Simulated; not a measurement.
# ScMn4Al8, PBE: a self-consistent calculation at fixed positions

Program: an electronic-structure code (development build), plane waves with its own PAW datasets. The cell is disordered. It was generated, and needn't be a real material.

## Input

Lengths are in Å, energies in eV and positions fractional. Keys for the starting density, mixing and convergence are left out.

```yaml
crystal:
  lattice:
    - [6.076396, 0.244238, 0.138403]
    - [0.828983, 6.179916, 0.892952]
    - [-0.948771, -0.304951, 5.604046]
  atoms:
    - { symbol: Sc, position: [0.025536, 0.905709, 0.721683] }
    - { symbol: Mn, position: [0.550199, 0.024087, 0.62703] }
    - { symbol: Mn, position: [0.475209, 0.67834, 0.861941] }
    - { symbol: Mn, position: [0.144601, 0.133122, 0.195325] }
    - { symbol: Mn, position: [0.02099, 0.567495, 0.097856] }
    - { symbol: Al, position: [0.313841, 0.335467, 0.890765] }
    - { symbol: Al, position: [0.347794, 0.387912, 0.436127] }
    - { symbol: Al, position: [0.319905, 0.771698, 0.418781] }
    - { symbol: Al, position: [0.994439, 0.493795, 0.589033] }
    - { symbol: Al, position: [0.726338, 0.313619, 0.845769] }
    - { symbol: Al, position: [0.577683, 0.013256, 0.079911] }
    - { symbol: Al, position: [0.781021, 0.210416, 0.368473] }
    - { symbol: Al, position: [0.663594, 0.600667, 0.289653] }
kpoints:
  mp_grid: { grid: [3, 3, 3], shift: [0.0, 0.5, 0.5] }
magnetization:
  spin_polarized: false
scf:
  occupations: { method: fermi_dirac }
  lower_state_search: "off"
hamiltonian:
  pseudopotentials: { kind: paw }
  xc: pbe
basis:
  ecutwfc: 420
```

## Result

- Free energy: -22025.4044 eV per cell, -1694.2619 eV per atom (its zero depends on the PAW datasets)
- Energy extrapolated to zero smearing: -22025.1315 eV per cell
- Valence electrons: 95
- k-points at the start of the run: 14
- Spin: not polarised

Electrons near each atom are the smooth valence density's integral over a sphere (radii in Å: Sc 1.40, Mn 1.40, Al 1.40). The spheres may overlap, only waves up to 11 Å⁻¹ are summed, and the values aren't ionic charges.

| Atom | Electrons |
|---|---|
| Sc 1 | 9.54 |
| Mn 2 | 14.59 |
| Mn 3 | 14.51 |
| Mn 4 | 14.44 |
| Mn 5 | 14.34 |
| Al 6 | 2.50 |
| Al 7 | 2.50 |
| Al 8 | 2.44 |
| Al 9 | 2.38 |
| Al 10 | 2.27 |
| Al 11 | 2.29 |
| Al 12 | 2.44 |
| Al 13 | 2.47 |

Long-wave Fourier components of the smooth valence density, as its integral over the cell times exp(-iG·r), in electrons:

| h k l | d, Å | Re | Im |
|---|---|---|---|
| 0 1 0 | 6.176 | 7.71 | 6.90 |
| 1 0 0 | 5.912 | 1.07 | -10.5 |
| 0 0 1 | 5.606 | 10.5 | 6.36 |
| 1 1 0 | 4.733 | -9.17 | -6.19 |
| 1 0 -1 | 4.439 | 19.2 | 15.4 |
| 0 1 1 | 4.357 | -32.9 | 16.4 |
| 0 1 -1 | 3.971 | -1.94 | -1.25 |
| 1 -1 0 | 3.922 | -4.27 | 4.59 |
| 1 0 1 | 3.777 | 0.84 | -28.8 |
| 1 1 -1 | 3.723 | 8.11 | -19.6 |
| 1 1 1 | 3.519 | -6.82 | 2.49 |
| 1 -1 -1 | 3.497 | 11.4 | 8.26 |
| 0 2 0 | 3.088 | 11.6 | -23.3 |
| 1 -1 1 | 2.990 | -2.63 | -1.72 |

This state isn't known to be the ground state.
